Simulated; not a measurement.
# GaCe3, r2SCAN: a self-consistent calculation at fixed positions

Program: an electronic-structure code (development build), plane waves with its own PAW datasets. The cell matches entry 1525487 of the Crystallography Open Database, at 0.881 times its volume per atom.

## Input

Lengths are in Å, energies in eV and positions fractional. Keys for the starting density, mixing and convergence are left out.

```yaml
crystal:
  lattice:
    - [5.17618, 0.0, 0.0]
    - [0.0, 5.17618, 0.0]
    - [0.0, 0.0, 5.17618]
  atoms:
    - { symbol: Ga, position: [0.0, 0.0, 0.0] }
    - { symbol: Ce, position: [0.0, 0.5, 0.5] }
    - { symbol: Ce, position: [0.5, 0.0, 0.5] }
    - { symbol: Ce, position: [0.5, 0.5, 0.0] }
kpoints:
  mp_grid: { grid: [4, 4, 4], shift: [0.5, 0.5, 0.5] }
magnetization:
  spin_polarized: false
scf:
  occupations: { method: fermi_dirac, width: 0.0156 }
  lower_state_search: "off"
hamiltonian:
  pseudopotentials: { kind: paw }
  xc: r2scan
basis:
  ecutwfc: 500
```

## Result

- Free energy: -23558.6442 eV per cell, -5889.6611 eV per atom (its zero depends on the PAW datasets)
- Energy extrapolated to zero smearing: -23558.6282 eV per cell
- Valence electrons: 49
- k-points at the start of the run: 4
- Spin: not polarised

Electrons near each atom are the smooth valence density's integral over a sphere (radii in Å: Ga 1.40, Ce 1.40). The spheres may overlap, only waves up to 11 Å⁻¹ are summed, and the values aren't ionic charges.

| Atom | Electrons |
|---|---|
| Ga 1 | 11.73 |
| Ce 2 | 9.26 |
| Ce 3 | 9.26 |
| Ce 4 | 9.26 |

Long-wave Fourier components of the smooth valence density, as its integral over the cell times exp(-iG·r), in electrons:

| h k l | d, Å | Re | Im |
|---|---|---|---|
| 0 0 1 | 5.176 | 3.00 | 0.00 |
| 0 1 0 | 5.176 | 3.00 | 0.00 |
| 1 0 0 | 5.176 | 3.00 | 0.00 |
| 0 1 1 | 3.660 | 4.13 | 0.00 |
| 0 1 -1 | 3.660 | 4.13 | 0.00 |
| 1 0 1 | 3.660 | 4.13 | 0.00 |
| 1 0 -1 | 3.660 | 4.13 | 0.00 |
| 1 1 0 | 3.660 | 4.13 | 0.00 |
| 1 -1 0 | 3.660 | 4.13 | 0.00 |
| 1 1 1 | 2.989 | 22.4 | 0.00 |
| 1 1 -1 | 2.989 | 22.4 | 0.00 |
| 1 -1 1 | 2.989 | 22.4 | 0.00 |
| 1 -1 -1 | 2.989 | 22.4 | 0.00 |
| 0 0 2 | 2.588 | 18.4 | 0.00 |

This state isn't known to be the ground state.
